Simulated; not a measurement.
# Eu2As2Mn2F2, r2SCAN: a self-consistent calculation at fixed positions

Program: an electronic-structure code (development build), plane waves with its own PAW datasets. The cell is strained, with displaced atoms. It was generated, and needn't be a real material.

## Input

Lengths are in Å, energies in eV and positions fractional. Keys for the starting density, mixing and convergence are left out.

```yaml
crystal:
  lattice:
    - [4.250078, 0.100984, -0.03355]
    - [0.100984, 4.067777, 0.031931]
    - [-0.07393, 0.070363, 9.043471]
  atoms:
    - { symbol: Eu, position: [0.489373, 0.946706, 0.356661] }
    - { symbol: Eu, position: [0.007812, 0.492357, 0.667746] }
    - { symbol: As, position: [0.001315, 0.514151, 0.149223] }
    - { symbol: As, position: [0.510143, 0.00331, 0.84831] }
    - { symbol: Mn, position: [0.968291, 0.010627, 0.00393] }
    - { symbol: Mn, position: [0.490743, 0.514461, 0.004761] }
    - { symbol: F, position: [0.514737, 0.496132, 0.504732] }
    - { symbol: F, position: [0.006114, 0.997745, 0.493] }
kpoints:
  mp_grid: { grid: [4, 5, 2], shift: [0.5, 0.5, 0.0] }
magnetization:
  spin_polarized: true
scf:
  occupations: { method: fermi_dirac }
hamiltonian:
  pseudopotentials: { kind: paw }
  xc: r2scan
basis:
  ecutwfc: 500
```

## Result

- Free energy: -36728.1626 eV per cell, -4591.0203 eV per atom (its zero depends on the PAW datasets)
- Energy extrapolated to zero smearing: -36728.1234 eV per cell
- Valence electrons: 108
- k-points at the start of the run: 20
- Spin: collinear
- Total spin moment of the cell: about 0.0 μB

Electrons near each atom are the smooth valence density's integral over a sphere (radii in Å: Eu 1.40, As 1.40, Mn 1.40, F 0.96). The spheres may overlap, only waves up to 11 Å⁻¹ are summed, and the values aren't ionic charges. The spin moments are the program's own, from other spheres that don't overlap.

| Atom | Electrons | Spin moment, μB |
|---|---|---|
| Eu 1 | 14.80 | -6.58 |
| Eu 2 | 14.76 | 6.74 |
| As 3 | 14.41 | 0.02 |
| As 4 | 14.38 | -0.02 |
| Mn 5 | 14.41 | -3.67 |
| Mn 6 | 14.37 | 3.72 |
| F 7 | 6.76 | 0.00 |
| F 8 | 6.75 | 0.00 |

Long-wave Fourier components of the smooth valence density, as its integral over the cell times exp(-iG·r), in electrons:

| h k l | d, Å | Re | Im |
|---|---|---|---|
| 0 0 1 | 9.042 | 14.2 | 0.59 |
| 0 0 2 | 4.521 | 20.2 | 0.17 |
| 1 0 0 | 4.246 | -0.15 | 1.30 |
| 0 1 0 | 4.064 | -0.57 | 4.43 |
| 1 0 -1 | 3.868 | 2.21 | 2.49 |
| 1 0 1 | 3.819 | 0.61 | 2.41 |
| 0 1 1 | 3.729 | 3.32 | -1.47 |
| 0 1 -1 | 3.684 | -5.63 | -1.07 |
| 1 0 -2 | 3.121 | -2.36 | 39.3 |
| 1 0 2 | 3.070 | -3.06 | -34.8 |
| 0 1 2 | 3.047 | 0.13 | 37.4 |
| 0 0 3 | 3.014 | 9.12 | -6.79 |
| 1 1 0 | 3.010 | -7.39 | -1.45 |
| 0 1 -2 | 2.998 | 5.06 | -37.9 |

This state isn't known to be the ground state.
